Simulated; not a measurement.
# Os4Li2, r2SCAN: a self-consistent calculation at fixed positions

Program: an electronic-structure code (development build), plane waves with its own PAW datasets. The cell is a known structure type with other elements put in, at an estimated volume. It was generated, and needn't be a real material.

## Input

Lengths are in Å, energies in eV and positions fractional. Keys for the starting density, mixing and convergence are left out.

```yaml
crystal:
  lattice:
    - [0.0, 3.379284, 3.379284]
    - [3.379284, 0.0, 3.379284]
    - [3.379284, 3.379284, 0.0]
  atoms:
    - { symbol: Os, position: [0.625, 0.625, 0.625] }
    - { symbol: Os, position: [0.125, 0.625, 0.625] }
    - { symbol: Os, position: [0.625, 0.625, 0.125] }
    - { symbol: Os, position: [0.625, 0.125, 0.625] }
    - { symbol: Li, position: [0.0, 0.0, 0.0] }
    - { symbol: Li, position: [0.25, 0.25, 0.25] }
kpoints:
  mp_grid: { grid: [5, 5, 5], shift: [0.0, 0.0, 0.0] }
magnetization:
  spin_polarized: false
scf:
  occupations: { method: fermi_dirac }
  lower_state_search: "off"
hamiltonian:
  pseudopotentials: { kind: paw }
  xc: r2scan
basis:
  ecutwfc: 500
```

## Result

- Free energy: -45994.7919 eV per cell, -7665.7987 eV per atom (its zero depends on the PAW datasets)
- Energy extrapolated to zero smearing: -45994.7189 eV per cell
- Valence electrons: 70
- k-points at the start of the run: 10
- Spin: not polarised

Electrons near each atom are the smooth valence density's integral over a sphere (radii in Å: Os 1.40, Li 1.40). The spheres may overlap, only waves up to 11 Å⁻¹ are summed, and the values aren't ionic charges.

| Atom | Electrons |
|---|---|
| Os 1 | 15.87 |
| Os 2 | 15.87 |
| Os 3 | 15.87 |
| Os 4 | 15.87 |
| Li 5 | 3.25 |
| Li 6 | 3.25 |

Long-wave Fourier components of the smooth valence density, as its integral over the cell times exp(-iG·r), in electrons:

| h k l | d, Å | Re | Im |
|---|---|---|---|
| 0 0 1 | 3.902 | -13.7 | 13.7 |
| 0 1 0 | 3.902 | -13.7 | 13.7 |
| 1 0 0 | 3.902 | -13.7 | 13.7 |
| 1 1 1 | 3.902 | -13.7 | -13.7 |
| 0 1 -1 | 2.389 | 3.27 | 0.00 |
| 1 0 -1 | 2.389 | 3.27 | 0.00 |
| 1 1 2 | 2.389 | 3.27 | 0.00 |
| 1 -1 0 | 2.389 | 3.27 | 0.00 |
| 1 2 1 | 2.389 | 3.27 | 0.00 |
| 2 1 1 | 2.389 | 3.27 | 0.00 |
| 0 1 2 | 2.038 | 8.95 | 8.95 |
| 0 2 1 | 2.038 | 8.95 | 8.95 |
| 1 0 2 | 2.038 | 8.95 | 8.95 |
| 1 1 -1 | 2.038 | 8.95 | -8.95 |

This state isn't known to be the ground state.
